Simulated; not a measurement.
# GaMn3N, a composed functional: a self-consistent calculation at fixed positions

Program: an electronic-structure code (development build), plane waves with its own PAW datasets. The cell is strained, with displaced atoms. It was generated, and needn't be a real material.

## Input

Lengths are in Å, energies in eV and positions fractional. Keys for the starting density, mixing and convergence are left out.

```yaml
crystal:
  lattice:
    - [3.977619, -0.023441, 0.011263]
    - [-0.023441, 4.049941, -0.002261]
    - [0.011263, -0.002261, 3.988255]
  atoms:
    - { symbol: Ga, position: [0.006794, 0.023308, 0.987673] }
    - { symbol: Mn, position: [0.026859, 0.472835, 0.50923], spin: 4.5 }
    - { symbol: Mn, position: [0.492902, 0.02404, 0.539697], spin: 4.5 }
    - { symbol: Mn, position: [0.501697, 0.465445, 0.0248], spin: 4.5 }
    - { symbol: "N", position: [0.467279, 0.499302, 0.499822] }
kpoints:
  mp_grid: { grid: [5, 5, 5], shift: [0, 0, 0] }
magnetization:
  spin_polarized: true
scf:
  occupations: { method: gaussian, width: 0.0329 }
hamiltonian:
  pseudopotentials: { kind: paw }
  xc:
    exchange: pbe
    correlation: pbe
    exx: { coeff: 0.487, omega: 0.159 }
basis:
  ecutwfc: 420
```

## Result

- Free energy: -15862.3989 eV per cell, -3172.4798 eV per atom (its zero depends on the PAW datasets)
- Energy extrapolated to zero smearing: -15862.3989 eV per cell
- Valence electrons: 63
- k-points at the start of the run: 63
- Spin: collinear
- Total spin moment of the cell: about 3.8 μB

Electrons near each atom are the smooth valence density's integral over a sphere (radii in Å: Ga 1.40, Mn 1.40, N 1.02). The spheres may overlap, only waves up to 11 Å⁻¹ are summed, and the values aren't ionic charges. The spin moments are the program's own, from other spheres that don't overlap.

| Atom | Electrons | Spin moment, μB |
|---|---|---|
| Ga 1 | 12.22 | -0.12 |
| Mn 2 | 14.92 | 3.41 |
| Mn 3 | 14.62 | -3.73 |
| Mn 4 | 14.67 | 3.67 |
| N 5 | 5.30 | -0.07 |

Long-wave Fourier components of the smooth valence density, as the integral over the cell of the density times exp(-iG·r), in electrons:

| h k l | d, Å | Re | Im |
|---|---|---|---|
| 0 1 0 | 4.050 | -5.30 | -8.02 |
| 0 0 1 | 3.988 | -5.33 | 2.59 |
| 1 0 0 | 3.977 | -5.61 | -3.71 |
| 1 -1 0 | 2.854 | 2.56 | 0.72 |
| 0 1 -1 | 2.843 | 2.40 | -4.34 |
| 0 1 1 | 2.840 | 2.89 | 3.85 |
| 1 0 1 | 2.824 | 2.22 | 2.89 |
| 1 1 0 | 2.821 | 1.74 | 2.14 |
| 1 0 -1 | 2.808 | 1.71 | 2.17 |
| 1 -1 1 | 2.326 | 29.6 | -6.21 |
| 1 -1 -1 | 2.316 | 29.7 | 0.35 |
| 1 1 1 | 2.307 | 30.2 | -4.48 |
| 1 1 -1 | 2.300 | 29.8 | 2.17 |
| 0 2 0 | 2.025 | 30.3 | 1.48 |

This state isn't known to be the ground state.
